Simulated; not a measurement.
# O12V4Hg4, PBE +U: a self-consistent calculation at fixed positions

Program: an electronic-structure code (development build), plane waves with its own PAW datasets. The cell is a known structure type with other elements put in, at an estimated volume. It was generated, and needn't be a real material.

## Input

Lengths are in Å, energies in eV and positions fractional. Keys for the starting density, mixing and convergence are left out.

```yaml
crystal:
  lattice:
    - [0.0, 6.11826376, 4.46761732]
    - [-2.64928771, 4.5887003, 0.0]
    - [5.29857543, 3.05913684, -4.46761732]
  atoms:
    - { symbol: O, position: [0.2075, 0.085, 0.4575] }
    - { symbol: O, position: [0.7075, 0.085, 0.9575] }
    - { symbol: O, position: [0.0, 0.915, 0.25] }
    - { symbol: O, position: [0.5, 0.915, 0.75] }
    - { symbol: O, position: [0.2925, 0.5, 0.5425] }
    - { symbol: O, position: [0.7925, 0.5, 0.0425] }
    - { symbol: O, position: [0.0, 0.085, 0.75] }
    - { symbol: O, position: [0.5, 0.085, 0.25] }
    - { symbol: O, position: [0.2925, 0.915, 0.0425] }
    - { symbol: O, position: [0.7925, 0.915, 0.5425] }
    - { symbol: O, position: [0.2075, 0.5, 0.9575] }
    - { symbol: O, position: [0.7075, 0.5, 0.4575] }
    - { symbol: V, position: [0.0, 0.0, 0.0] }
    - { symbol: V, position: [0.5, 0.0, 0.5] }
    - { symbol: V, position: [0.0, 0.0, 0.5] }
    - { symbol: V, position: [0.5, 0.0, 0.0] }
    - { symbol: Hg, position: [0.0, 0.5, 0.25] }
    - { symbol: Hg, position: [0.5, 0.5, 0.75] }
    - { symbol: Hg, position: [0.0, 0.5, 0.75] }
    - { symbol: Hg, position: [0.5, 0.5, 0.25] }
kpoints:
  mp_grid: { grid: [4, 5, 3], shift: [0.0, 0.0, 0.5] }
magnetization:
  spin_polarized: true
scf:
  occupations: { method: fermi_dirac, width: 0.0108 }
hamiltonian:
  pseudopotentials: { kind: paw }
  xc: pbe
  hubbard:
    projectors: all-electron-ortho-atomic
    sites: [{ species: V, l: d, u_eff: 6.02 }]
basis:
  ecutwfc: 420
```

## Result

- Free energy: -73690.1025 eV per cell, -3684.5051 eV per atom (its zero depends on the PAW datasets)
- Energy extrapolated to zero smearing: -73690.1025 eV per cell
- Valence electrons: 204
- k-points at the start of the run: 31
- Spin: collinear

Electrons near each atom are the smooth valence density's integral over a sphere (radii in Å: O 0.95, V 1.40, Hg 1.40). The spheres may overlap, only waves up to 11 Å⁻¹ are summed, and the values aren't ionic charges. The spin moments are the program's own, from other spheres that don't overlap.

| Atom | Electrons | Spin moment, μB |
|---|---|---|
| O 1 | 5.73 | -0.05 |
| O 2 | 5.73 | -0.05 |
| O 3 | 5.72 | -0.05 |
| O 4 | 5.72 | -0.05 |
| O 5 | 5.72 | -0.05 |
| O 6 | 5.72 | -0.05 |
| O 7 | 5.72 | -0.05 |
| O 8 | 5.72 | -0.05 |
| O 9 | 5.73 | -0.05 |
| O 10 | 5.73 | -0.05 |
| O 11 | 5.72 | -0.05 |
| O 12 | 5.72 | -0.05 |
| V 13 | 13.07 | 0.90 |
| V 14 | 13.07 | 0.90 |
| V 15 | 13.07 | 0.90 |
| V 16 | 13.07 | 0.90 |
| Hg 17 | 18.58 | 0.00 |
| Hg 18 | 18.58 | 0.00 |
| Hg 19 | 18.58 | 0.00 |
| Hg 20 | 18.58 | 0.00 |

Long-wave Fourier components of the smooth valence density, as the integral over the cell of the density times exp(-iG·r), in electrons:

| h k l | d, Å | Re | Im |
|---|---|---|---|
| 1 1 -1 | 4.341 | -0.05 | 0.00 |
| 1 0 1 | 4.341 | 0.05 | 0.00 |
| 0 0 2 | 3.786 | -6.66 | 0.00 |
| 0 1 0 | 3.786 | -6.66 | 0.00 |
| 2 1 0 | 3.786 | -6.69 | 0.00 |
| 0 1 2 | 2.706 | 63.4 | 0.00 |
| 2 1 -2 | 2.706 | 63.5 | 0.00 |
| 2 0 0 | 2.706 | 63.5 | 0.00 |
| 0 1 -2 | 2.649 | 53.9 | 0.00 |
| 2 1 2 | 2.649 | 53.8 | 0.00 |
| 2 2 0 | 2.649 | 53.8 | 0.00 |
| 1 0 -3 | 2.315 | -0.24 | 0.00 |
| 1 -1 -1 | 2.315 | 0.20 | 0.00 |
| 3 1 -1 | 2.315 | 0.04 | 0.00 |

This state isn't known to be the ground state.
